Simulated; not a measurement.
# Ge2Au6Sr2, PBE: a self-consistent calculation at fixed positions

Program: an electronic-structure code (development build), plane waves with its own PAW datasets. The cell is a crystal's, with a point defect. It was generated, and needn't be a real material.

## Input

Lengths are in Å, energies in eV and positions fractional. Keys for the starting density, mixing and convergence are left out.

```yaml
crystal:
  lattice:
    - [6.125741, -0.002557, 0.002265]
    - [-0.002557, 6.171187, -0.012007]
    - [0.001983, -0.010515, 5.416365]
  atoms:
    - { symbol: Ge, position: [0.971148, 0.492941, 0.526796] }
    - { symbol: Au, position: [0.007984, 0.007987, 0.519638] }
    - { symbol: Au, position: [0.508363, 0.986634, 0.485395] }
    - { symbol: Au, position: [0.492644, 0.499864, 0.497548] }
    - { symbol: Au, position: [0.299851, 0.228025, 0.81402] }
    - { symbol: Au, position: [0.755315, 0.766367, 0.175318] }
    - { symbol: Ge, position: [0.256097, 0.262895, 0.248245] }
    - { symbol: Au, position: [0.739809, 0.727792, 0.757209] }
    - { symbol: Sr, position: [0.242725, 0.740223, 0.995186] }
    - { symbol: Sr, position: [0.780676, 0.263989, 0.992804] }
kpoints:
  mp_grid: { grid: [3, 3, 4], shift: [0.0, 0.0, 0.5] }
magnetization:
  spin_polarized: false
scf:
  occupations: { method: fermi_dirac }
  lower_state_search: "off"
hamiltonian:
  pseudopotentials: { kind: paw }
  xc: pbe
basis:
  ecutwfc: 420
```

## Result

- Free energy: -94576.2923 eV per cell, -9457.6292 eV per atom (its zero depends on the PAW datasets)
- Energy extrapolated to zero smearing: -94576.2336 eV per cell
- Valence electrons: 162
- k-points at the start of the run: 18
- Spin: not polarised

Electrons near each atom are the smooth valence density's integral over a sphere (radii in Å: Ge 1.40, Au 1.40, Sr 1.40). The spheres may overlap, only waves up to 11 Å⁻¹ are summed, and the values aren't ionic charges.

| Atom | Electrons |
|---|---|
| Ge 1 | 12.96 |
| Au 2 | 17.91 |
| Au 3 | 18.01 |
| Au 4 | 18.04 |
| Au 5 | 18.08 |
| Au 6 | 18.20 |
| Ge 7 | 13.26 |
| Au 8 | 18.43 |
| Sr 9 | 8.06 |
| Sr 10 | 8.08 |

Long-wave Fourier components of the smooth valence density, as its integral over the cell times exp(-iG·r), in electrons:

| h k l | d, Å | Re | Im |
|---|---|---|---|
| 0 1 0 | 6.171 | 3.67 | 4.16 |
| 1 0 0 | 6.126 | -8.68 | 6.36 |
| 0 0 1 | 5.416 | -30.9 | 7.30 |
| 1 -1 0 | 4.349 | 45.3 | -4.16 |
| 1 1 0 | 4.346 | -39.0 | -1.95 |
| 0 1 -1 | 4.079 | -3.75 | 3.29 |
| 0 1 1 | 4.063 | -1.88 | -0.36 |
| 1 0 1 | 4.059 | 3.20 | 0.46 |
| 1 0 -1 | 4.056 | 3.87 | 0.04 |
| 1 -1 1 | 3.397 | 5.55 | 0.00 |
| 1 1 -1 | 3.393 | -8.12 | 5.38 |
| 1 1 1 | 3.386 | -0.28 | 2.68 |
| 1 -1 -1 | 3.386 | -10.0 | -4.37 |
| 0 2 0 | 3.086 | -8.24 | -0.59 |

This state isn't known to be the ground state.
